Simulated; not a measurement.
# Ta2S6Fe2, PBE0: a self-consistent calculation at fixed positions

Program: an electronic-structure code (development build), plane waves with its own PAW datasets. The cell is a known structure type with other elements put in, at an estimated volume. It was generated, and needn't be a real material.

## Input

Lengths are in Å, energies in eV and positions fractional. Keys for the starting density, mixing and convergence are left out.

```yaml
crystal:
  lattice:
    - [6.623868, 0.0, 0.0]
    - [0.0, 3.241734, 0.0]
    - [-2.925081, 0.0, 8.418616]
  atoms:
    - { symbol: Ta, position: [0.3339, 0.3443, 0.30055] }
    - { symbol: Ta, position: [0.6661, 0.8443, 0.69945] }
    - { symbol: S, position: [0.9392, 0.362, 0.1864] }
    - { symbol: S, position: [0.0608, 0.862, 0.8136] }
    - { symbol: S, position: [0.4835, 0.863, 0.1588] }
    - { symbol: S, position: [0.5165, 0.363, 0.8412] }
    - { symbol: S, position: [0.7177, 0.367, 0.497] }
    - { symbol: S, position: [0.2823, 0.867, 0.503] }
    - { symbol: Fe, position: [0.1151, 0.863, 0.0891] }
    - { symbol: Fe, position: [0.8849, 0.363, 0.9109] }
kpoints:
  mp_grid: { grid: [2, 4, 1], shift: [0, 0, 0] }
magnetization:
  spin_polarized: false
scf:
  occupations: { method: fermi_dirac, width: 0.0909 }
hamiltonian:
  pseudopotentials: { kind: paw }
  xc: pbe0
basis:
  ecutwfc: 420
```

## Result

The hybrid ran on the mesh above. Its free energy and density were then corrected to a 3×6×2 mesh, by adding the change that a PBE run showed between the two meshes.

- Free energy: -34240.0558 eV per cell, -3424.0056 eV per atom (its zero depends on the PAW datasets)
- Valence electrons: 94
- k-points at the start of the run: 6
- Spin: not polarised

Electrons near each atom are the smooth valence density's integral over a sphere (radii in Å: Ta 1.40, S 1.32, Fe 1.40). The spheres may overlap, only waves up to 11 Å⁻¹ are summed, and the values aren't ionic charges.

| Atom | Electrons |
|---|---|
| Ta 1 | 11.30 |
| Ta 2 | 11.30 |
| S 3 | 5.42 |
| S 4 | 5.42 |
| S 5 | 5.44 |
| S 6 | 5.44 |
| S 7 | 5.43 |
| S 8 | 5.43 |
| Fe 9 | 16.29 |
| Fe 10 | 16.29 |

Long-wave Fourier components of the smooth valence density, as its integral over the cell times exp(-iG·r), in electrons:

| h k l | d, Å | Re | Im |
|---|---|---|---|
| 0 0 1 | 8.419 | 17.6 | 0.00 |
| 1 0 0 | 6.257 | 8.39 | 0.00 |
| 1 0 -1 | 6.064 | 47.1 | 0.00 |
| 1 0 1 | 4.380 | -2.18 | 0.00 |
| 0 0 2 | 4.209 | -3.34 | 0.00 |
| 1 0 -2 | 4.186 | 18.2 | 0.00 |
| 2 0 -1 | 3.308 | 11.3 | 0.00 |
| 2 0 0 | 3.128 | 0.56 | 0.00 |
| 1 0 2 | 3.058 | 4.18 | 0.00 |
| 2 0 -2 | 3.032 | 20.4 | 0.00 |
| 0 1 1 | 3.025 | -1.44 | -0.79 |
| 0 1 -1 | 3.025 | 1.44 | 0.79 |
| 1 0 -3 | 2.947 | 3.50 | 0.00 |
| 1 1 0 | 2.878 | 7.72 | -8.46 |

This state isn't known to be the ground state.
